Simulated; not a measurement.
# F2O2KBe, r2SCAN: a self-consistent calculation at fixed positions

Program: an electronic-structure code (development build), plane waves with its own PAW datasets. The cell is a known structure type with other elements put in, then strained and with its atoms displaced. It was generated, and needn't be a real material.

## Input

Lengths are in Å, energies in eV and positions fractional. Keys for the starting density, mixing and convergence are left out.

```yaml
crystal:
  lattice:
    - [1.266384, -3.693508, 0.004077]
    - [0.05054, 2.064819, -3.431635]
    - [5.470287, 3.756994, -0.060319]
  atoms:
    - { symbol: F, position: [0.316873, 0.602902, 0.056206] }
    - { symbol: F, position: [0.624224, 0.354446, 0.954937] }
    - { symbol: O, position: [0.100224, 0.911847, 0.313943] }
    - { symbol: O, position: [0.895127, 0.129188, 0.691606] }
    - { symbol: K, position: [0.482004, 0.510687, 0.467621] }
    - { symbol: Be, position: [0.006671, 0.010107, 0.010234] }
kpoints:
  mp_grid: { grid: [5, 5, 3], shift: [0.5, 0.5, 0.5] }
magnetization:
  spin_polarized: false
scf:
  occupations: { method: fermi_dirac, width: 0.0669 }
  lower_state_search: "off"
hamiltonian:
  pseudopotentials: { kind: paw }
  xc: r2scan
basis:
  ecutwfc: 500
```

## Result

- Free energy: -4385.0596 eV per cell, -730.8433 eV per atom (its zero depends on the PAW datasets)
- Energy extrapolated to zero smearing: -4384.9482 eV per cell
- Valence electrons: 37
- k-points at the start of the run: 38
- Spin: not polarised

Electrons near each atom are the smooth valence density's integral over a sphere (radii in Å: F 0.96, O 0.95, K 1.40, Be 1.31). The spheres may overlap, only waves up to 11 Å⁻¹ are summed, and the values aren't ionic charges.

| Atom | Electrons |
|---|---|
| F 1 | 6.58 |
| F 2 | 6.56 |
| O 3 | 5.37 |
| O 4 | 5.29 |
| K 5 | 7.94 |
| Be 6 | 1.34 |

Long-wave Fourier components of the smooth valence density, as its integral over the cell times exp(-iG·r), in electrons:

| h k l | d, Å | Re | Im |
|---|---|---|---|
| 0 0 1 | 6.246 | 2.23 | -1.99 |
| 0 1 0 | 3.423 | -6.06 | -1.67 |
| 1 0 0 | 3.381 | -4.07 | -1.80 |
| 1 -1 -1 | 3.346 | -3.09 | 0.95 |
| 0 1 1 | 3.315 | 3.40 | -0.29 |
| 1 -1 0 | 3.209 | 5.88 | 1.16 |
| 1 0 -1 | 3.167 | 4.89 | -1.09 |
| 0 0 2 | 3.123 | 7.60 | 1.65 |
| 1 0 1 | 2.811 | -10.7 | 0.18 |
| 0 1 -1 | 2.763 | -11.6 | -1.97 |
| 1 -1 -2 | 2.744 | -9.61 | -3.13 |
| 0 1 2 | 2.600 | -13.2 | -0.35 |
| 1 -1 1 | 2.530 | -9.89 | -2.51 |
| 1 0 -2 | 2.476 | -11.0 | 0.89 |

This state isn't known to be the ground state.
